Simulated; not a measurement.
# KCrF6Cs2, PBE: a self-consistent calculation at fixed positions

Program: an electronic-structure code (development build), plane waves with its own PAW datasets. The cell is strained, with displaced atoms. It was generated, and needn't be a real material.

## Input

Lengths are in Å, energies in eV and positions fractional. Keys for the starting density, mixing and convergence are left out.

```yaml
crystal:
  lattice:
    - [0.01147, 4.45104, 4.476446]
    - [4.524753, 0.000373, 4.487544]
    - [4.545166, 4.48255, -0.02004]
  atoms:
    - { symbol: K, position: [0.472347, 0.520086, 0.512366] }
    - { symbol: Cr, position: [0.001688, 0.97784, 0.003785] }
    - { symbol: F, position: [0.784418, 0.217559, 0.225414] }
    - { symbol: F, position: [0.220015, 0.782364, 0.212338] }
    - { symbol: F, position: [0.199975, 0.784502, 0.798923] }
    - { symbol: F, position: [0.802453, 0.202757, 0.76867] }
    - { symbol: F, position: [0.216587, 0.208916, 0.792477] }
    - { symbol: F, position: [0.777987, 0.792044, 0.219717] }
    - { symbol: Cs, position: [0.244662, 0.257096, 0.25602] }
    - { symbol: Cs, position: [0.744254, 0.758805, 0.759705] }
kpoints:
  mp_grid: { grid: [4, 4, 4], shift: [0.0, 0.0, 0.0] }
magnetization:
  spin_polarized: false
scf:
  occupations: { method: fermi_dirac }
  lower_state_search: "off"
hamiltonian:
  pseudopotentials: { kind: paw }
  xc: pbe
basis:
  ecutwfc: 420
```

## Result

- Free energy: -21116.6507 eV per cell, -2111.6651 eV per atom (its zero depends on the PAW datasets)
- Energy extrapolated to zero smearing: -21116.4447 eV per cell
- Valence electrons: 83
- k-points at the start of the run: 36
- Spin: not polarised

Electrons near each atom are the smooth valence density's integral over a sphere (radii in Å: K 1.40, Cr 1.40, F 0.96, Cs 1.40). The spheres may overlap, only waves up to 11 Å⁻¹ are summed, and the values aren't ionic charges.

| Atom | Electrons |
|---|---|
| K 1 | 7.90 |
| Cr 2 | 14.37 |
| F 3 | 6.68 |
| F 4 | 6.72 |
| F 5 | 6.75 |
| F 6 | 6.71 |
| F 7 | 6.70 |
| F 8 | 6.73 |
| Cs 9 | 6.70 |
| Cs 10 | 6.70 |

Long-wave Fourier components of the smooth valence density, as its integral over the cell times exp(-iG·r), in electrons:

| h k l | d, Å | Re | Im |
|---|---|---|---|
| 0 0 1 | 5.219 | 13.1 | 0.04 |
| 1 1 1 | 5.188 | 12.1 | 1.29 |
| 0 1 0 | 5.188 | 14.1 | 2.51 |
| 1 0 0 | 5.170 | 14.1 | -1.33 |
| 0 1 1 | 4.529 | 21.0 | 2.78 |
| 1 1 0 | 4.492 | 21.2 | 1.98 |
| 1 0 1 | 4.466 | 21.2 | -0.09 |
| 1 0 -1 | 3.192 | 12.4 | -1.29 |
| 1 1 2 | 3.192 | 11.9 | -1.15 |
| 1 2 1 | 3.186 | 11.9 | 2.35 |
| 0 1 -1 | 3.178 | 12.4 | 1.86 |
| 1 -1 0 | 3.169 | 12.5 | 1.54 |
| 2 1 1 | 3.156 | 12.0 | 2.06 |
| 0 1 2 | 2.734 | 0.73 | 3.20 |

This state isn't known to be the ground state.
